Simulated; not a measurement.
# H, LDA: a self-consistent calculation at fixed positions

Program: an electronic-structure code (development build), plane waves with its own PAW datasets. The system is an isolated atom, molecule or cluster in a periodic box.

## Input

Lengths are in Å, energies in eV and positions fractional. Keys for the starting density, mixing and convergence are left out.

```yaml
crystal:
  lattice:
    - [8.536151, 0.0, 0.0]
    - [0.0, 8.924803, 0.0]
    - [0.0, 0.0, 10.571314]
  atoms:
    - { symbol: H, position: [0.685622, 0.602789, 0.705924] }
kpoints:
  mp_grid: { grid: [1, 1, 1], shift: [0.0, 0.0, 0.0] }
magnetization:
  spin_polarized: false
scf:
  occupations: { method: gaussian, width: 0.0326 }
  lower_state_search: "off"
hamiltonian:
  pseudopotentials: { kind: paw }
  xc: lda
basis:
  ecutwfc: 420
```

## Result

- Free energy: -12.1447 eV per cell, -12.1447 eV per atom (its zero depends on the PAW datasets)
- Energy extrapolated to zero smearing: -12.1355 eV per cell
- Valence electrons: 1
- k-points at the start of the run: 1
- Spin: not polarised

Electrons near each atom are the smooth valence density's integral over a sphere (radii in Å: H 0.66). The spheres may overlap, only waves up to 11 Å⁻¹ are summed, and the values aren't ionic charges.

| Atom | Electrons |
|---|---|
| H 1 | 0.40 |

Long-wave Fourier components of the smooth valence density, as its integral over the cell times exp(-iG·r), in electrons:

| h k l | d, Å | Re | Im |
|---|---|---|---|
| 0 0 1 | 10.571 | -0.26 | 0.90 |
| 0 1 0 | 8.925 | -0.73 | 0.55 |
| 1 0 0 | 8.536 | -0.36 | 0.84 |
| 0 1 1 | 6.819 | -0.31 | -0.81 |
| 0 1 -1 | 6.819 | 0.69 | 0.52 |
| 1 0 1 | 6.641 | -0.67 | -0.54 |
| 1 0 -1 | 6.641 | 0.85 | 0.11 |
| 1 1 0 | 6.169 | -0.20 | -0.81 |
| 1 -1 0 | 6.169 | 0.73 | -0.42 |
| 1 1 1 | 5.328 | 0.79 | 0.03 |
| 1 1 -1 | 5.328 | -0.69 | 0.39 |
| 1 -1 1 | 5.328 | 0.19 | 0.77 |
| 1 -1 -1 | 5.328 | -0.57 | -0.55 |
| 0 0 2 | 5.286 | -0.67 | -0.42 |

This state isn't known to be the ground state.
